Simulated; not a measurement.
# Cu2O2, PBE +U: a self-consistent calculation at fixed positions

Program: an electronic-structure code (development build), plane waves with its own PAW datasets. The cell is a known structure type with other elements put in, at an estimated volume. It was generated, and needn't be a real material.

## Input

Lengths are in Å, energies in eV and positions fractional. Keys for the starting density, mixing and convergence are left out.

```yaml
crystal:
  lattice:
    - [2.12742747, 2.12742747, 0.0]
    - [-2.12742747, 2.12742747, 0.0]
    - [0.0, 0.0, 4.25485495]
  atoms:
    - { symbol: Cu, position: [0.0, 0.0, 0.0], spin: 1.0 }
    - { symbol: Cu, position: [0.5, 0.5, 0.5], spin: 1.0 }
    - { symbol: O, position: [0.0, 0.0, 0.5] }
    - { symbol: O, position: [0.5, 0.5, 0.0] }
kpoints:
  mp_grid: { grid: [6, 6, 4], shift: [0.5, 0.5, 0.5] }
magnetization:
  spin_polarized: true
scf:
  occupations: { method: fermi_dirac }
hamiltonian:
  pseudopotentials: { kind: paw }
  xc: pbe
  hubbard:
    projectors: all-electron-ortho-atomic
    sites: [{ species: Cu, l: d, u_eff: 4.04 }]
basis:
  ecutwfc: 420
```

## Result

- Free energy: -14380.1185 eV per cell, -3595.0296 eV per atom (its zero depends on the PAW datasets)
- Energy extrapolated to zero smearing: -14380.0786 eV per cell
- Valence electrons: 50
- k-points at the start of the run: 12
- Spin: collinear
- Total spin moment of the cell: about 0.3 μB

Electrons near each atom are the smooth valence density's integral over a sphere (radii in Å: Cu 1.40, O 0.95). The spheres may overlap, only waves up to 11 Å⁻¹ are summed, and the values aren't ionic charges. The spin moments are the program's own, from other spheres that don't overlap.

| Atom | Electrons | Spin moment, μB |
|---|---|---|
| Cu 1 | 18.59 | 0.09 |
| Cu 2 | 18.59 | 0.09 |
| O 3 | 5.56 | 0.06 |
| O 4 | 5.56 | 0.06 |

Long-wave Fourier components of the smooth valence density, as its integral over the cell times exp(-iG·r), in electrons:

| h k l | d, Å | Re | Im |
|---|---|---|---|
| 0 1 1 | 2.457 | 18.7 | 0.00 |
| 0 1 -1 | 2.457 | 18.7 | 0.00 |
| 1 0 1 | 2.457 | 18.7 | 0.00 |
| 1 0 -1 | 2.457 | 18.7 | 0.00 |
| 0 0 2 | 2.127 | 30.4 | 0.00 |
| 1 1 0 | 2.127 | 30.4 | 0.00 |
| 1 -1 0 | 2.127 | 30.4 | 0.00 |
| 1 1 2 | 1.504 | 20.9 | 0.00 |
| 1 1 -2 | 1.504 | 20.9 | 0.00 |
| 1 -1 2 | 1.504 | 20.9 | 0.00 |
| 1 -1 -2 | 1.504 | 20.9 | 0.00 |
| 0 2 0 | 1.504 | 20.9 | 0.00 |
| 2 0 0 | 1.504 | 20.9 | 0.00 |
| 0 1 3 | 1.283 | 11.6 | 0.00 |

This state isn't known to be the ground state.
